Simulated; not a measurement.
# SiNb3, PBE: a self-consistent calculation at fixed positions

Program: an electronic-structure code (development build), plane waves with its own PAW datasets. The cell matches entry 1538028 of the Crystallography Open Database, at 1.006 times its volume per atom.

## Input

Lengths are in Å, energies in eV and positions fractional. Keys for the starting density, mixing and convergence are left out.

```yaml
crystal:
  lattice:
    - [4.228712, 0.0, 0.0]
    - [0.0, 4.228712, 0.0]
    - [0.0, 0.0, 4.228712]
  atoms:
    - { symbol: Si, position: [0.0, 0.0, 0.0] }
    - { symbol: Nb, position: [0.0, 0.5, 0.5] }
    - { symbol: Nb, position: [0.5, 0.0, 0.5] }
    - { symbol: Nb, position: [0.5, 0.5, 0.0] }
kpoints:
  mp_grid: { grid: [4, 4, 4], shift: [0.0, 0.0, 0.0] }
magnetization:
  spin_polarized: false
scf:
  occupations: { method: fermi_dirac }
  lower_state_search: "off"
hamiltonian:
  pseudopotentials: { kind: paw }
  xc: pbe
basis:
  ecutwfc: 420
```

## Result

- Free energy: -14293.1881 eV per cell, -3573.2970 eV per atom (its zero depends on the PAW datasets)
- Energy extrapolated to zero smearing: -14293.1027 eV per cell
- Valence electrons: 43
- k-points at the start of the run: 10
- Spin: not polarised

Electrons near each atom are the smooth valence density's integral over a sphere (radii in Å: Si 1.40, Nb 1.40). The spheres may overlap, only waves up to 11 Å⁻¹ are summed, and the values aren't ionic charges.

| Atom | Electrons |
|---|---|
| Si 1 | 3.28 |
| Nb 2 | 11.28 |
| Nb 3 | 11.28 |
| Nb 4 | 11.28 |

Long-wave Fourier components of the smooth valence density, as its integral over the cell times exp(-iG·r), in electrons:

| h k l | d, Å | Re | Im |
|---|---|---|---|
| 0 0 1 | 4.229 | -7.07 | 0.00 |
| 0 1 0 | 4.229 | -7.07 | 0.00 |
| 1 0 0 | 4.229 | -7.07 | 0.00 |
| 0 1 1 | 2.990 | -5.63 | 0.00 |
| 0 1 -1 | 2.990 | -5.63 | 0.00 |
| 1 0 1 | 2.990 | -5.63 | 0.00 |
| 1 0 -1 | 2.990 | -5.63 | 0.00 |
| 1 1 0 | 2.990 | -5.63 | 0.00 |
| 1 -1 0 | 2.990 | -5.63 | 0.00 |
| 1 1 1 | 2.441 | 15.9 | 0.00 |
| 1 1 -1 | 2.441 | 15.9 | 0.00 |
| 1 -1 1 | 2.441 | 15.9 | 0.00 |
| 1 -1 -1 | 2.441 | 15.9 | 0.00 |
| 0 0 2 | 2.114 | 12.3 | 0.00 |

This state isn't known to be the ground state.
